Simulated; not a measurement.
# AlK4As2, HSE06: a self-consistent calculation at fixed positions

Program: an electronic-structure code (development build), plane waves with its own PAW datasets. The cell is a known structure type with other elements put in, at an estimated volume. It was generated, and needn't be a real material.

## Input

Lengths are in Å, energies in eV and positions fractional. Keys for the starting density, mixing and convergence are left out.

```yaml
crystal:
  lattice:
    - [2.917681, 5.053571, 0.0]
    - [-2.917681, 5.053571, 0.0]
    - [0.0, -3.369044, 8.834142]
  atoms:
    - { symbol: Al, position: [0.0, 0.0, 0.0] }
    - { symbol: K, position: [0.37615, 0.37615, 0.12845] }
    - { symbol: K, position: [0.62385, 0.62385, 0.87155] }
    - { symbol: As, position: [0.07985, 0.07985, 0.23955] }
    - { symbol: As, position: [0.92015, 0.92015, 0.76045] }
    - { symbol: K, position: [0.20833, 0.20833, 0.62499] }
    - { symbol: K, position: [0.79167, 0.79167, 0.37501] }
kpoints:
  mp_grid: { grid: [2, 2, 1], shift: [0, 0, 0] }
magnetization:
  spin_polarized: false
scf:
  occupations: { method: gaussian, width: 0.1827 }
hamiltonian:
  pseudopotentials: { kind: paw }
  xc: hse06
basis:
  ecutwfc: 420
```

## Result

The hybrid ran on the mesh above. Its free energy and density were then corrected to a 4×4×2 mesh, by adding the change that a PBE run showed between the two meshes.

- Free energy: -16409.0007 eV per cell, -2344.1430 eV per atom (its zero depends on the PAW datasets)
- Valence electrons: 69
- k-points at the start of the run: 3
- Spin: not polarised

Electrons near each atom are the smooth valence density's integral over a sphere (radii in Å: Al 1.40, K 1.40, As 1.40). The spheres may overlap, only waves up to 11 Å⁻¹ are summed, and the values aren't ionic charges.

| Atom | Electrons |
|---|---|
| Al 1 | 2.62 |
| K 2 | 7.84 |
| K 3 | 7.84 |
| As 4 | 14.17 |
| As 5 | 14.17 |
| K 6 | 7.82 |
| K 7 | 7.82 |

Long-wave Fourier components of the smooth valence density, as its integral over the cell times exp(-iG·r), in electrons:

| h k l | d, Å | Re | Im |
|---|---|---|---|
| 0 0 1 | 8.834 | 4.12 | 0.00 |
| 1 0 0 | 4.964 | 18.1 | 0.00 |
| 0 1 0 | 4.964 | 18.1 | 0.00 |
| 1 1 -1 | 4.964 | 18.1 | 0.00 |
| 1 0 -1 | 4.722 | 3.78 | 0.00 |
| 0 1 -1 | 4.722 | 3.78 | 0.00 |
| 1 1 0 | 4.722 | 3.78 | 0.00 |
| 0 0 2 | 4.417 | -24.0 | 0.00 |
| 1 0 1 | 4.018 | -15.1 | 0.00 |
| 0 1 1 | 4.018 | -15.1 | 0.00 |
| 1 1 -2 | 4.018 | -15.1 | 0.00 |
| 0 1 -2 | 3.658 | 2.49 | 0.00 |
| 1 0 -2 | 3.658 | 2.49 | 0.00 |
| 1 1 1 | 3.658 | 2.49 | 0.00 |

This state isn't known to be the ground state.
